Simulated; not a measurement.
# S2Rh2, PBE: a self-consistent calculation at fixed positions

Program: an electronic-structure code (development build), plane waves with its own PAW datasets. The cell is a known structure type with other elements put in, then strained and with its atoms displaced. It was generated, and needn't be a real material.

## Input

Lengths are in Å, energies in eV and positions fractional. Keys for the starting density, mixing and convergence are left out.

```yaml
crystal:
  lattice:
    - [1.77954, 3.076282, -0.002076]
    - [-1.786087, 3.080062, 0.009339]
    - [-0.017295, 0.006354, 5.370469]
  atoms:
    - { symbol: S, position: [0.340801, 0.312715, 0.226859] }
    - { symbol: S, position: [0.621398, 0.698423, 0.794798] }
    - { symbol: Rh, position: [0.044393, 0.921919, 0.032191], spin: 1, spin_axis: [-0.04134, 0.97967, -0.19629] }
    - { symbol: Rh, position: [0.884328, 0.036059, 0.479047], spin: 1, spin_axis: [-0.91761, 0.31703, 0.23977] }
kpoints:
  mp_grid: { grid: [6, 6, 4], shift: [0.0, 0.0, 0.5] }
magnetization:
  noncollinear: true
  spin_orbit: false
scf:
  occupations: { method: gaussian, width: 0.0326 }
hamiltonian:
  pseudopotentials: { kind: paw }
  xc: pbe
basis:
  ecutwfc: 420
```

## Result

- Free energy: -14609.7188 eV per cell, -3652.4297 eV per atom (its zero depends on the PAW datasets)
- Energy extrapolated to zero smearing: -14609.7179 eV per cell
- Valence electrons: 46
- k-points at the start of the run: 72
- Spin: spinor wavefunctions, with every site's spin moment under 0.01 μB

Electrons near each atom are the smooth valence density's integral over a sphere (radii in Å: S 1.32, Rh 1.40). The spheres may overlap, only waves up to 11 Å⁻¹ are summed, and the values aren't ionic charges.

| Atom | Electrons |
|---|---|
| S 1 | 5.95 |
| S 2 | 5.57 |
| Rh 3 | 16.94 |
| Rh 4 | 16.46 |

Long-wave Fourier components of the smooth valence density, as its integral over the cell times exp(-iG·r), in electrons:

| h k l | d, Å | Re | Im |
|---|---|---|---|
| 0 0 1 | 5.370 | 1.73 | -4.95 |
| 0 1 0 | 3.088 | 18.4 | 2.78 |
| 1 0 0 | 3.083 | 15.2 | 3.90 |
| 1 1 0 | 3.078 | 17.6 | 7.33 |
| 0 0 2 | 2.685 | 14.5 | -0.71 |
| 0 1 1 | 2.685 | -4.42 | 4.10 |
| 1 0 -1 | 2.679 | 4.11 | -5.72 |
| 1 1 1 | 2.673 | 4.94 | -5.63 |
| 0 1 -1 | 2.669 | 1.78 | 9.75 |
| 1 0 1 | 2.668 | -1.38 | -12.0 |
| 1 1 -1 | 2.668 | -4.02 | -0.15 |
| 0 1 2 | 2.033 | 13.5 | 0.93 |
| 1 0 -2 | 2.029 | 14.4 | 4.29 |
| 1 1 2 | 2.026 | 13.0 | 3.41 |

This state isn't known to be the ground state.
